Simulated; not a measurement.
# F6NaYSb2, PBE: a self-consistent calculation at fixed positions

Program: an electronic-structure code (development build), plane waves with its own PAW datasets. The cell is a known structure type with other elements put in, then strained and with its atoms displaced. It was generated, and needn't be a real material.

## Input

Lengths are in Å, energies in eV and positions fractional. Keys for the starting density, mixing and convergence are left out.

```yaml
crystal:
  lattice:
    - [0.02124, 4.264092, 4.301198]
    - [4.2619, 0.03615, 4.286289]
    - [4.281921, 4.269203, 0.016128]
  atoms:
    - { symbol: F, position: [0.720419, 0.256819, 0.237703] }
    - { symbol: F, position: [0.210086, 0.763799, 0.229228] }
    - { symbol: F, position: [0.26135, 0.78684, 0.715092] }
    - { symbol: F, position: [0.72752, 0.275699, 0.735471] }
    - { symbol: F, position: [0.264951, 0.22013, 0.769867] }
    - { symbol: F, position: [0.754811, 0.743917, 0.248174] }
    - { symbol: Na, position: [0.486012, 0.481565, 0.525392] }
    - { symbol: "Y", position: [0.026571, 0.001457, 0.965036] }
    - { symbol: Sb, position: [0.241816, 0.198322, 0.284512] }
    - { symbol: Sb, position: [0.756814, 0.768812, 0.741046] }
kpoints:
  mp_grid: { grid: [4, 4, 4], shift: [0.0, 0.0, 0.5] }
magnetization:
  spin_polarized: false
scf:
  occupations: { method: fermi_dirac }
  lower_state_search: "off"
hamiltonian:
  pseudopotentials: { kind: paw }
  xc: pbe
basis:
  ecutwfc: 420
```

## Result

- Free energy: -23157.8877 eV per cell, -2315.7888 eV per atom (its zero depends on the PAW datasets)
- Energy extrapolated to zero smearing: -23157.7968 eV per cell
- Valence electrons: 92
- k-points at the start of the run: 32
- Spin: not polarised

Electrons near each atom are the smooth valence density's integral over a sphere (radii in Å: F 0.96, Na 1.40, Y 1.40, Sb 1.40). The spheres may overlap, only waves up to 11 Å⁻¹ are summed, and the values aren't ionic charges.

| Atom | Electrons |
|---|---|
| F 1 | 6.67 |
| F 2 | 6.76 |
| F 3 | 6.75 |
| F 4 | 6.70 |
| F 5 | 6.76 |
| F 6 | 6.66 |
| Na 7 | 8.90 |
| Y 8 | 9.62 |
| Sb 9 | 12.68 |
| Sb 10 | 12.69 |

Long-wave Fourier components of the smooth valence density, as its integral over the cell times exp(-iG·r), in electrons:

| h k l | d, Å | Re | Im |
|---|---|---|---|
| 1 1 1 | 4.953 | 0.02 | 0.29 |
| 0 0 1 | 4.928 | -3.00 | 3.03 |
| 1 0 0 | 4.920 | -0.28 | -1.79 |
| 0 1 0 | 4.897 | 6.90 | -0.49 |
| 1 1 0 | 4.286 | 5.52 | -2.74 |
| 0 1 1 | 4.261 | 5.16 | 1.09 |
| 1 0 1 | 4.248 | 5.50 | -1.21 |
| 2 1 1 | 3.028 | 18.7 | -1.19 |
| 1 1 2 | 3.023 | 19.2 | -6.55 |
| 1 2 1 | 3.022 | 17.7 | 3.58 |
| 1 0 -1 | 3.021 | 17.9 | 3.05 |
| 0 1 -1 | 3.006 | 16.8 | 1.30 |
| 1 -1 0 | 2.994 | 18.7 | -10.2 |
| 2 2 1 | 2.588 | 9.77 | -0.87 |

This state isn't known to be the ground state.
